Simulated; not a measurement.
# PtF6Sr, PBE: a self-consistent calculation at fixed positions

Program: an electronic-structure code (development build), plane waves with its own PAW datasets. The cell is a known structure type with other elements put in, at an estimated volume. It was generated, and needn't be a real material.

## Input

Lengths are in Å, energies in eV and positions fractional. Keys for the starting density, mixing and convergence are left out.

```yaml
crystal:
  lattice:
    - [5.374428, 0.0, 0.0]
    - [-2.687214, 4.654398, 0.0]
    - [-2.687214, 1.551466, 5.05306]
  atoms:
    - { symbol: Pt, position: [0.0, 0.0, 0.0] }
    - { symbol: F, position: [0.245, 0.095, 0.79] }
    - { symbol: F, position: [0.905, 0.36, 0.79] }
    - { symbol: F, position: [0.64, 0.755, 0.79] }
    - { symbol: F, position: [0.755, 0.905, 0.21] }
    - { symbol: F, position: [0.095, 0.64, 0.21] }
    - { symbol: F, position: [0.36, 0.245, 0.21] }
    - { symbol: Sr, position: [0.5, 0.5, 0.5] }
kpoints:
  mp_grid: { grid: [4, 4, 4], shift: [0.0, 0.0, 0.5] }
magnetization:
  spin_polarized: false
scf:
  occupations: { method: fermi_dirac, width: 0.0263 }
  lower_state_search: "off"
hamiltonian:
  pseudopotentials: { kind: paw }
  xc: pbe
total_charge: 1
basis:
  ecutwfc: 420
```

## Result

- Free energy: -20922.3594 eV per cell, -2615.2949 eV per atom (its zero depends on the PAW datasets)
- Energy extrapolated to zero smearing: -20922.3387 eV per cell
- Valence electrons: 69
- k-points at the start of the run: 12
- Spin: not polarised

Electrons near each atom are the smooth valence density's integral over a sphere (radii in Å: Pt 1.40, F 0.96, Sr 1.40). The spheres may overlap, only waves up to 11 Å⁻¹ are summed, and the values aren't ionic charges.

| Atom | Electrons |
|---|---|
| Pt 1 | 17.33 |
| F 2 | 6.66 |
| F 3 | 6.66 |
| F 4 | 6.66 |
| F 5 | 6.66 |
| F 6 | 6.66 |
| F 7 | 6.66 |
| Sr 8 | 8.13 |

Long-wave Fourier components of the smooth valence density, as its integral over the cell times exp(-iG·r), in electrons:

| h k l | d, Å | Re | Im |
|---|---|---|---|
| 0 0 1 | 5.053 | 16.8 | 0.00 |
| 0 1 0 | 4.449 | 9.69 | 0.00 |
| 1 0 0 | 4.449 | 9.69 | 0.00 |
| 1 -1 -1 | 4.449 | 9.69 | 0.00 |
| 0 1 1 | 3.966 | 23.3 | 0.00 |
| 1 0 -1 | 3.966 | 23.3 | 0.00 |
| 1 -1 0 | 3.966 | 23.3 | 0.00 |
| 0 1 -1 | 2.939 | 11.9 | 0.00 |
| 1 0 1 | 2.939 | 11.9 | 0.00 |
| 1 -1 -2 | 2.939 | 11.9 | 0.00 |
| 1 1 0 | 2.687 | -0.84 | 0.00 |
| 1 -2 -1 | 2.687 | -0.84 | 0.00 |
| 2 -1 -1 | 2.687 | -0.84 | 0.00 |
| 0 1 2 | 2.540 | 4.72 | 0.00 |

This state isn't known to be the ground state.
